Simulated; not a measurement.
# Zn8Ba2, r2SCAN: a self-consistent calculation at fixed positions

Program: an electronic-structure code (development build), plane waves with its own PAW datasets. The cell is a known structure type with other elements put in, at an estimated volume. It was generated, and needn't be a real material.

## Input

Lengths are in Å, energies in eV and positions fractional. Keys for the starting density, mixing and convergence are left out.

```yaml
crystal:
  lattice:
    - [0.0, 4.573147, 0.0]
    - [5.30215, -2.286574, 0.0]
    - [-1.412189, 2.286574, -7.9756]
  atoms:
    - { symbol: Zn, position: [0.40451, 0.25814, 0.44912] }
    - { symbol: Zn, position: [0.59549, 0.74186, 0.55088] }
    - { symbol: Zn, position: [0.15147, 0.26137, 0.95843] }
    - { symbol: Zn, position: [0.84853, 0.73863, 0.04157] }
    - { symbol: Zn, position: [0.12513, 0.92911, 0.67885] }
    - { symbol: Zn, position: [0.87487, 0.07089, 0.32115] }
    - { symbol: Zn, position: [0.55169, 0.21847, 0.11509] }
    - { symbol: Zn, position: [0.44831, 0.78153, 0.88491] }
    - { symbol: Ba, position: [0.18161, 0.65051, 0.28729] }
    - { symbol: Ba, position: [0.81839, 0.34949, 0.71271] }
kpoints:
  mp_grid: { grid: [5, 4, 3], shift: [0.0, 0.5, 0.5] }
magnetization:
  spin_polarized: false
scf:
  occupations: { method: fermi_dirac }
  lower_state_search: "off"
hamiltonian:
  pseudopotentials: { kind: paw }
  xc: r2scan
basis:
  ecutwfc: 500
```

## Result

- Free energy: -38534.5822 eV per cell, -3853.4582 eV per atom (its zero depends on the PAW datasets)
- Energy extrapolated to zero smearing: -38534.4978 eV per cell
- Valence electrons: 116
- k-points at the start of the run: 30
- Spin: not polarised

Electrons near each atom are the smooth valence density's integral over a sphere (radii in Å: Zn 1.40, Ba 1.40). The spheres may overlap, only waves up to 11 Å⁻¹ are summed, and the values aren't ionic charges.

| Atom | Electrons |
|---|---|
| Zn 1 | 11.38 |
| Zn 2 | 11.38 |
| Zn 3 | 11.23 |
| Zn 4 | 11.23 |
| Zn 5 | 11.33 |
| Zn 6 | 11.33 |
| Zn 7 | 11.22 |
| Zn 8 | 11.22 |
| Ba 9 | 7.53 |
| Ba 10 | 7.53 |

Long-wave Fourier components of the smooth valence density, as its integral over the cell times exp(-iG·r), in electrons:

| h k l | d, Å | Re | Im |
|---|---|---|---|
| 0 0 1 | 7.976 | 3.64 | 0.00 |
| 0 1 0 | 5.221 | 12.7 | 0.00 |
| 0 1 -1 | 4.766 | 8.78 | 0.00 |
| 1 0 0 | 4.123 | -5.03 | 0.00 |
| 1 -1 1 | 4.123 | -5.02 | 0.00 |
| 0 1 1 | 4.056 | -16.6 | 0.00 |
| 0 0 2 | 3.988 | 13.3 | 0.00 |
| 1 0 1 | 3.984 | 13.2 | 0.00 |
| 1 -1 0 | 3.984 | 13.2 | 0.00 |
| 0 1 -2 | 3.475 | -12.4 | 0.00 |
| 1 0 -1 | 3.408 | -3.38 | 0.00 |
| 1 -1 2 | 3.408 | -3.36 | 0.00 |
| 1 0 2 | 3.184 | -3.44 | 0.00 |
| 1 -1 -1 | 3.184 | -3.44 | 0.00 |

This state isn't known to be the ground state.
